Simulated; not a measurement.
# Bi8Mg7Ba4, a composed functional: a self-consistent calculation at fixed positions

Program: an electronic-structure code (development build), plane waves with its own PAW datasets. The cell is a crystal's, with a point defect. It was generated, and needn't be a real material.

## Input

Lengths are in Å, energies in eV and positions fractional. Keys for the starting density, mixing and convergence are left out.

```yaml
crystal:
  lattice:
    - [7.193094, 4.178781, 0.382268]
    - [-4.709445, 8.208691, -0.063278]
    - [2.769218, 4.281864, 8.729134]
  atoms:
    - { symbol: Bi, position: [0.020658, 0.20051, 0.239906] }
    - { symbol: Bi, position: [0.982507, 0.685007, 0.27678] }
    - { symbol: Bi, position: [0.515581, 0.933931, 0.260683] }
    - { symbol: Bi, position: [0.52353, 0.431423, 0.28011] }
    - { symbol: Bi, position: [0.475914, 0.533158, 0.748077] }
    - { symbol: Bi, position: [0.484784, 0.069831, 0.717305] }
    - { symbol: Bi, position: [0.002537, 0.318852, 0.726754] }
    - { symbol: Bi, position: [0.969388, 0.836625, 0.731455] }
    - { symbol: Mg, position: [0.320641, 0.875797, 0.626997] }
    - { symbol: Mg, position: [0.329137, 0.380252, 0.648602] }
    - { symbol: Mg, position: [0.85188, 0.11603, 0.622545] }
    - { symbol: Mg, position: [0.807036, 0.608233, 0.61252] }
    - { symbol: Mg, position: [0.198078, 0.910147, 0.340573] }
    - { symbol: Mg, position: [0.624108, 0.678147, 0.349548] }
    - { symbol: Mg, position: [0.645046, 0.168132, 0.389588] }
    - { symbol: Ba, position: [0.995116, 0.977988, 0.986696] }
    - { symbol: Ba, position: [0.97053, 0.494609, 0.020223] }
    - { symbol: Ba, position: [0.536725, 0.74364, 0.999848] }
    - { symbol: Ba, position: [0.479088, 0.249404, 0.980252] }
kpoints:
  mp_grid: { grid: [3, 2, 2], shift: [0.5, 0.5, 0.0] }
magnetization:
  spin_polarized: false
scf:
  occupations: { method: cold, width: 0.0167 }
  lower_state_search: "off"
hamiltonian:
  pseudopotentials: { kind: paw }
  xc: { exchange: { b88: 0.35, slater: 0.65 }, correlation: pbe }
basis:
  ecutwfc: 420
```

## Result

- Free energy: -133713.4436 eV per cell, -7037.5497 eV per atom (its zero depends on the PAW datasets)
- Energy extrapolated to zero smearing: -133713.4431 eV per cell
- Valence electrons: 230
- k-points at the start of the run: 6
- Spin: not polarised

Electrons near each atom are the smooth valence density's integral over a sphere (radii in Å: Bi 1.40, Mg 1.40, Ba 1.40). The spheres may overlap, only waves up to 11 Å⁻¹ are summed, and the values aren't ionic charges.

| Atom | Electrons |
|---|---|
| Bi 1 | 12.94 |
| Bi 2 | 12.95 |
| Bi 3 | 13.14 |
| Bi 4 | 12.94 |
| Bi 5 | 13.14 |
| Bi 6 | 13.03 |
| Bi 7 | 12.98 |
| Bi 8 | 13.06 |
| Mg 9 | 8.92 |
| Mg 10 | 9.14 |
| Mg 11 | 8.84 |
| Mg 12 | 8.98 |
| Mg 13 | 9.03 |
| Mg 14 | 9.00 |
| Mg 15 | 8.93 |
| Ba 16 | 7.37 |
| Ba 17 | 7.37 |
| Ba 18 | 7.35 |
| Ba 19 | 7.37 |

Long-wave Fourier components of the smooth valence density, as the integral over the cell of the density times exp(-iG·r), in electrons:

| h k l | d, Å | Re | Im |
|---|---|---|---|
| 0 1 0 | 9.150 | 6.75 | 1.54 |
| 0 0 1 | 8.527 | -21.5 | 6.00 |
| 1 0 1 | 7.736 | 15.7 | 0.39 |
| 0 1 1 | 7.226 | 4.90 | -5.92 |
| 1 0 0 | 7.209 | -8.56 | 9.14 |
| 1 1 1 | 6.219 | -18.6 | 1.51 |
| 1 -1 0 | 6.037 | 8.13 | -9.87 |
| 1 -1 1 | 5.638 | -0.35 | 14.1 |
| 0 1 -1 | 5.569 | -14.6 | 2.23 |
| 1 1 0 | 5.351 | 2.67 | -6.26 |
| 1 0 2 | 4.898 | -4.55 | -8.54 |
| 1 1 2 | 4.752 | -4.50 | 13.8 |
| 0 2 0 | 4.575 | 0.30 | 3.10 |
| 0 2 1 | 4.544 | -7.76 | 18.2 |

This state isn't known to be the ground state.
